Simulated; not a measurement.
# Sn3Sm, a composed functional: a self-consistent calculation at fixed positions

Program: an electronic-structure code (development build), plane waves with its own PAW datasets. The cell is a known structure type with other elements put in, at an estimated volume. It was generated, and needn't be a real material.

## Input

Lengths are in Å, energies in eV and positions fractional. Keys for the starting density, mixing and convergence are left out.

```yaml
crystal:
  lattice:
    - [4.756414, 0.0, 0.0]
    - [0.0, 4.756414, 0.0]
    - [0.0, 0.0, 4.756414]
  atoms:
    - { symbol: Sn, position: [0.0, 0.5, 0.5] }
    - { symbol: Sn, position: [0.5, 0.0, 0.5] }
    - { symbol: Sn, position: [0.5, 0.5, 0.0] }
    - { symbol: Sm, position: [0.0, 0.0, 0.0] }
kpoints:
  mp_grid: { grid: [4, 4, 4], shift: [0.0, 0.0, 0.0] }
magnetization:
  spin_polarized: false
scf:
  occupations: { method: fermi_dirac }
  lower_state_search: "off"
hamiltonian:
  pseudopotentials: { kind: paw }
  xc: { exchange: { rpbe: 0.42, rpw86: 0.58 }, correlation: pbe }
basis:
  ecutwfc: 420
```

## Result

- Free energy: -26451.4283 eV per cell, -6612.8571 eV per atom (its zero depends on the PAW datasets)
- Energy extrapolated to zero smearing: -26451.1078 eV per cell
- Valence electrons: 58
- k-points at the start of the run: 10
- Spin: not polarised

Electrons near each atom are the smooth valence density's integral over a sphere (radii in Å: Sn 1.40, Sm 1.40). The spheres may overlap, only waves up to 11 Å⁻¹ are summed, and the values aren't ionic charges.

| Atom | Electrons |
|---|---|
| Sn 1 | 12.21 |
| Sn 2 | 12.21 |
| Sn 3 | 12.21 |
| Sm 4 | 13.73 |

Long-wave Fourier components of the smooth valence density, as its integral over the cell times exp(-iG·r), in electrons:

| h k l | d, Å | Re | Im |
|---|---|---|---|
| 0 0 1 | 4.756 | 1.13 | 0.00 |
| 0 1 0 | 4.756 | 1.13 | 0.00 |
| 1 0 0 | 4.756 | 1.13 | 0.00 |
| 0 1 1 | 3.363 | 0.60 | 0.00 |
| 0 1 -1 | 3.363 | 0.60 | 0.00 |
| 1 0 1 | 3.363 | 0.60 | 0.00 |
| 1 0 -1 | 3.363 | 0.60 | 0.00 |
| 1 1 0 | 3.363 | 0.60 | 0.00 |
| 1 -1 0 | 3.363 | 0.60 | 0.00 |
| 1 1 1 | 2.746 | 30.4 | 0.00 |
| 1 1 -1 | 2.746 | 30.4 | 0.00 |
| 1 -1 1 | 2.746 | 30.4 | 0.00 |
| 1 -1 -1 | 2.746 | 30.4 | 0.00 |
| 0 0 2 | 2.378 | 26.0 | 0.00 |

This state isn't known to be the ground state.
